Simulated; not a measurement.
# Co3MgF3, r2SCAN +U: a self-consistent calculation at fixed positions

Program: an electronic-structure code (development build), plane waves with its own PAW datasets. The cell is a known structure type with other elements put in, at an estimated volume. It was generated, and needn't be a real material.

## Input

Lengths are in Å, energies in eV and positions fractional. Keys for the starting density, mixing and convergence are left out.

```yaml
crystal:
  lattice:
    - [4.05223982, 0.0, 0.0]
    - [0.0, 4.05223982, 0.0]
    - [0.0, 0.0, 4.05223982]
  atoms:
    - { symbol: Co, position: [0.0, 0.5, 0.5] }
    - { symbol: Co, position: [0.5, 0.0, 0.5] }
    - { symbol: Co, position: [0.5, 0.5, 0.0] }
    - { symbol: Mg, position: [0.5, 0.5, 0.5] }
    - { symbol: F, position: [0.5, 0.0, 0.0] }
    - { symbol: F, position: [0.0, 0.5, 0.0] }
    - { symbol: F, position: [0.0, 0.0, 0.5] }
kpoints:
  mp_grid: { grid: [5, 5, 5], shift: [0.0, 0.0, 0.0] }
magnetization:
  spin_polarized: true
scf:
  occupations: { method: fermi_dirac }
hamiltonian:
  pseudopotentials: { kind: paw }
  xc: r2scan
  hubbard: { projectors: atomic, sites: [{ species: Co, l: d, u_eff: 3.93 }] }
basis:
  ecutwfc: 500
```

## Result

- Free energy: -19736.5480 eV per cell, -2819.5069 eV per atom (its zero depends on the PAW datasets)
- Energy extrapolated to zero smearing: -19736.5428 eV per cell
- Valence electrons: 82
- k-points at the start of the run: 63 (the crystal's symmetry wasn't imposed)
- Spin: collinear
- Total spin moment of the cell: about -2.0 μB

Electrons near each atom are the smooth valence density's integral over a sphere (radii in Å: Co 1.39, Mg 1.40, F 0.96). The spheres may overlap, only waves up to 11 Å⁻¹ are summed, and the values aren't ionic charges. The spin moments are the program's own, from other spheres that don't overlap.

| Atom | Electrons | Spin moment, μB |
|---|---|---|
| Co 1 | 17.07 | -1.67 |
| Co 2 | 17.07 | -1.67 |
| Co 3 | 17.12 | 1.55 |
| Mg 4 | 11.49 | -0.01 |
| F 5 | 6.82 | 0.01 |
| F 6 | 6.82 | 0.01 |
| F 7 | 6.83 | -0.04 |

Long-wave Fourier components of the smooth valence density, as its integral over the cell times exp(-iG·r), in electrons:

| h k l | d, Å | Re | Im |
|---|---|---|---|
| 0 0 1 | 4.052 | -16.1 | 0.00 |
| 0 1 0 | 4.052 | -16.2 | 0.00 |
| 1 0 0 | 4.052 | -16.2 | 0.00 |
| 0 1 1 | 2.865 | -10.6 | 0.00 |
| 0 1 -1 | 2.865 | -10.6 | 0.00 |
| 1 0 1 | 2.865 | -10.6 | 0.00 |
| 1 0 -1 | 2.865 | -10.6 | 0.00 |
| 1 1 0 | 2.865 | -10.5 | 0.00 |
| 1 -1 0 | 2.865 | -10.5 | 0.00 |
| 1 1 1 | 2.340 | 12.7 | 0.00 |
| 1 1 -1 | 2.340 | 12.7 | 0.00 |
| 1 -1 1 | 2.340 | 12.7 | 0.00 |
| 1 -1 -1 | 2.340 | 12.7 | 0.00 |
| 0 0 2 | 2.026 | 47.3 | 0.00 |

This state isn't known to be the ground state.
